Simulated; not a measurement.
# Re2Yb2F2, r2SCAN: a self-consistent calculation at fixed positions

Program: an electronic-structure code (development build), plane waves with its own PAW datasets. The cell is a known structure type with other elements put in, then strained and with its atoms displaced. It was generated, and needn't be a real material.

## Input

Lengths are in Å, energies in eV and positions fractional. Keys for the starting density, mixing and convergence are left out.

```yaml
crystal:
  lattice:
    - [3.413467, -0.094309, 0.031645]
    - [-0.094309, 3.311727, 0.058772]
    - [0.069473, 0.12903, 7.47582]
  atoms:
    - { symbol: Re, position: [0.976065, 0.50065, 0.663704] }
    - { symbol: Re, position: [0.492754, 0.014421, 0.34609] }
    - { symbol: Yb, position: [0.974924, 0.525807, 0.128889] }
    - { symbol: Yb, position: [0.482257, 0.000173, 0.863851] }
    - { symbol: F, position: [0.964185, 0.975259, 0.977539] }
    - { symbol: F, position: [0.482763, 0.47493, 8.3e-05] }
kpoints:
  mp_grid: { grid: [5, 5, 3], shift: [0.5, 0.5, 0.0] }
magnetization:
  spin_polarized: false
scf:
  occupations: { method: fermi_dirac }
  lower_state_search: standard
hamiltonian:
  pseudopotentials: { kind: paw }
  xc: r2scan
basis:
  ecutwfc: 500
```

## Result

- Free energy: -50983.1638 eV per cell, -8497.1940 eV per atom (its zero depends on the PAW datasets)
- Energy extrapolated to zero smearing: -50983.0034 eV per cell
- Valence electrons: 92
- k-points at the start of the run: 38
- Spin: not polarised

Electrons near each atom are the smooth valence density's integral over a sphere (radii in Å: Re 1.40, Yb 1.40, F 0.96). The spheres may overlap, only waves up to 11 Å⁻¹ are summed, and the values aren't ionic charges.

| Atom | Electrons |
|---|---|
| Re 1 | 13.44 |
| Re 2 | 13.33 |
| Yb 3 | 23.31 |
| Yb 4 | 23.57 |
| F 5 | 7.17 |
| F 6 | 7.13 |

Long-wave Fourier components of the smooth valence density, as its integral over the cell times exp(-iG·r), in electrons:

| h k l | d, Å | Re | Im |
|---|---|---|---|
| 0 0 1 | 7.471 | 28.5 | 2.06 |
| 0 0 2 | 3.736 | -0.49 | 1.91 |
| 1 0 0 | 3.409 | -0.34 | 2.44 |
| 0 1 0 | 3.306 | 0.19 | 2.02 |
| 1 0 1 | 3.125 | 2.52 | -8.90 |
| 1 0 -1 | 3.078 | -0.98 | 10.4 |
| 0 1 1 | 3.064 | 0.36 | 13.4 |
| 0 1 -1 | 2.984 | -2.03 | -8.96 |
| 1 0 2 | 2.544 | 5.15 | -39.5 |
| 0 1 2 | 2.521 | 1.96 | 42.3 |
| 1 0 -2 | 2.493 | -4.37 | 39.3 |
| 0 0 3 | 2.490 | -1.09 | -0.77 |
| 1 -1 0 | 2.443 | -30.7 | -7.79 |
| 0 1 -2 | 2.433 | -3.44 | -40.8 |

This state isn't known to be the ground state.
